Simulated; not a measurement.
# O4Hg2Cs4, a composed functional: a self-consistent calculation at fixed positions

Program: an electronic-structure code (development build), plane waves with its own PAW datasets. The cell is strained, with displaced atoms. It was generated, and needn't be a real material.

## Input

Lengths are in Å, energies in eV and positions fractional. Keys for the starting density, mixing and convergence are left out.

```yaml
crystal:
  lattice:
    - [-0.010142, 8.418165, 0.089696]
    - [4.282846, -0.005071, 0.009049]
    - [2.123795, 2.027207, -6.987024]
  atoms:
    - { symbol: O, position: [0.076894, 0.137947, 0.712659] }
    - { symbol: O, position: [0.568617, 0.096605, 0.710962] }
    - { symbol: O, position: [0.434426, 0.876521, 0.267997] }
    - { symbol: O, position: [0.946697, 0.876384, 0.279485] }
    - { symbol: Hg, position: [0.007216, 0.031504, 0.995745] }
    - { symbol: Hg, position: [0.494346, 0.996634, 0.998685] }
    - { symbol: Cs, position: [0.182188, 0.332628, 0.300112] }
    - { symbol: Cs, position: [0.682203, 0.339531, 0.333568] }
    - { symbol: Cs, position: [0.327161, 0.636051, 0.7001] }
    - { symbol: Cs, position: [0.825381, 0.630398, 0.681334] }
kpoints:
  mp_grid: { grid: [3, 5, 3], shift: [0.5, 0.0, 0.0] }
magnetization:
  spin_polarized: false
scf:
  occupations: { method: fermi_dirac }
  lower_state_search: "off"
hamiltonian:
  pseudopotentials: { kind: paw }
  xc:
    exchange: { pbe: { weight: 1.0, kappa: 0.547, mu: 0.1878 } }
    correlation: pbe
basis:
  ecutwfc: 420
```

## Result

- Free energy: -52293.1519 eV per cell, -5229.3152 eV per atom (its zero depends on the PAW datasets)
- Energy extrapolated to zero smearing: -52293.1519 eV per cell
- Valence electrons: 100
- k-points at the start of the run: 23
- Spin: not polarised

Electrons near each atom are the smooth valence density's integral over a sphere (radii in Å: O 0.95, Hg 1.40, Cs 1.40). The spheres may overlap, only waves up to 11 Å⁻¹ are summed, and the values aren't ionic charges.

| Atom | Electrons |
|---|---|
| O 1 | 5.56 |
| O 2 | 5.57 |
| O 3 | 5.61 |
| O 4 | 5.57 |
| Hg 5 | 18.84 |
| Hg 6 | 18.95 |
| Cs 7 | 6.73 |
| Cs 8 | 6.72 |
| Cs 9 | 6.72 |
| Cs 10 | 6.72 |

Long-wave Fourier components of the smooth valence density, as the integral over the cell of the density times exp(-iG·r), in electrons:

| h k l | d, Å | Re | Im |
|---|---|---|---|
| 1 0 0 | 8.109 | -0.05 | -2.17 |
| 0 0 1 | 7.013 | 20.5 | 0.76 |
| 1 0 1 | 6.190 | -0.56 | -3.67 |
| 1 0 -1 | 4.715 | 0.24 | -2.59 |
| 0 1 0 | 4.101 | 34.0 | -3.46 |
| 0 1 1 | 4.091 | 31.6 | -2.23 |
| 2 0 0 | 4.055 | 32.6 | -0.88 |
| 2 0 1 | 4.007 | 33.3 | 0.50 |
| 1 -1 0 | 3.783 | -0.56 | 2.52 |
| 1 1 1 | 3.772 | -0.14 | -5.09 |
| 1 0 2 | 3.588 | -0.66 | 1.79 |
| 1 1 0 | 3.548 | -1.46 | -5.23 |
| 1 -1 -1 | 3.544 | 1.20 | 3.30 |
| 0 0 2 | 3.506 | -1.83 | -0.27 |

This state isn't known to be the ground state.
